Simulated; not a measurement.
# Re4Se8, r2SCAN: a self-consistent calculation at fixed positions

Program: an electronic-structure code (development build), plane waves with its own PAW datasets. The cell is a known structure type with other elements put in, then strained and with its atoms displaced. It was generated, and needn't be a real material.

## Input

Lengths are in Å, energies in eV and positions fractional. Keys for the starting density, mixing and convergence are left out.

```yaml
crystal:
  lattice:
    - [5.972908, 0.007926, 0.039539]
    - [0.007926, 6.033963, 0.000621]
    - [0.039539, 0.000621, 5.99173]
  atoms:
    - { symbol: Re, position: [0.001996, 0.004955, 0.984628] }
    - { symbol: Re, position: [0.498182, 0.996226, 0.49903] }
    - { symbol: Re, position: [0.504396, 0.496451, 0.99784] }
    - { symbol: Re, position: [0.00444, 0.486395, 0.494231] }
    - { symbol: Se, position: [0.392618, 0.388573, 0.386461] }
    - { symbol: Se, position: [0.107496, 0.606112, 0.889733] }
    - { symbol: Se, position: [0.884899, 0.113384, 0.604552] }
    - { symbol: Se, position: [0.61236, 0.898912, 0.110765] }
    - { symbol: Se, position: [0.616882, 0.626039, 0.60356] }
    - { symbol: Se, position: [0.900359, 0.392385, 0.111682] }
    - { symbol: Se, position: [0.116177, 0.891758, 0.389924] }
    - { symbol: Se, position: [0.388257, 0.112946, 0.89314] }
kpoints:
  mp_grid: { grid: [3, 3, 3], shift: [0.0, 0.0, 0.5] }
magnetization:
  spin_polarized: false
scf:
  occupations: { method: cold, width: 0.0193 }
  lower_state_search: "off"
hamiltonian:
  pseudopotentials: { kind: paw }
  xc: r2scan
basis:
  ecutwfc: 500
```

## Result

- Free energy: -87345.9999 eV per cell, -7278.8333 eV per atom (its zero depends on the PAW datasets)
- Energy extrapolated to zero smearing: -87345.9993 eV per cell
- Valence electrons: 188
- k-points at the start of the run: 14
- Spin: not polarised

Electrons near each atom are the smooth valence density's integral over a sphere (radii in Å: Re 1.40, Se 1.40). The spheres may overlap, only waves up to 11 Å⁻¹ are summed, and the values aren't ionic charges.

| Atom | Electrons |
|---|---|
| Re 1 | 13.84 |
| Re 2 | 13.92 |
| Re 3 | 13.78 |
| Re 4 | 13.88 |
| Se 5 | 15.40 |
| Se 6 | 15.44 |
| Se 7 | 15.48 |
| Se 8 | 15.41 |
| Se 9 | 15.39 |
| Se 10 | 15.50 |
| Se 11 | 15.36 |
| Se 12 | 15.46 |

Long-wave Fourier components of the smooth valence density, as its integral over the cell times exp(-iG·r), in electrons:

| h k l | d, Å | Re | Im |
|---|---|---|---|
| 0 1 0 | 6.034 | 0.98 | -1.80 |
| 0 0 1 | 5.991 | -0.50 | -0.61 |
| 1 0 0 | 5.973 | 0.55 | -0.27 |
| 1 0 1 | 4.258 | 0.00 | 0.13 |
| 0 1 1 | 4.252 | -1.58 | -0.02 |
| 0 1 -1 | 4.251 | 0.10 | -2.47 |
| 1 1 0 | 4.250 | -3.22 | -1.15 |
| 1 -1 0 | 4.239 | -1.13 | 2.10 |
| 1 0 -1 | 4.202 | 1.25 | -1.86 |
| 1 1 1 | 3.482 | -5.17 | 2.76 |
| 1 -1 1 | 3.476 | -4.84 | -0.60 |
| 1 1 -1 | 3.451 | -5.42 | 1.79 |
| 1 -1 -1 | 3.446 | -4.47 | -3.11 |
| 0 2 0 | 3.017 | 48.4 | 1.08 |

This state isn't known to be the ground state.
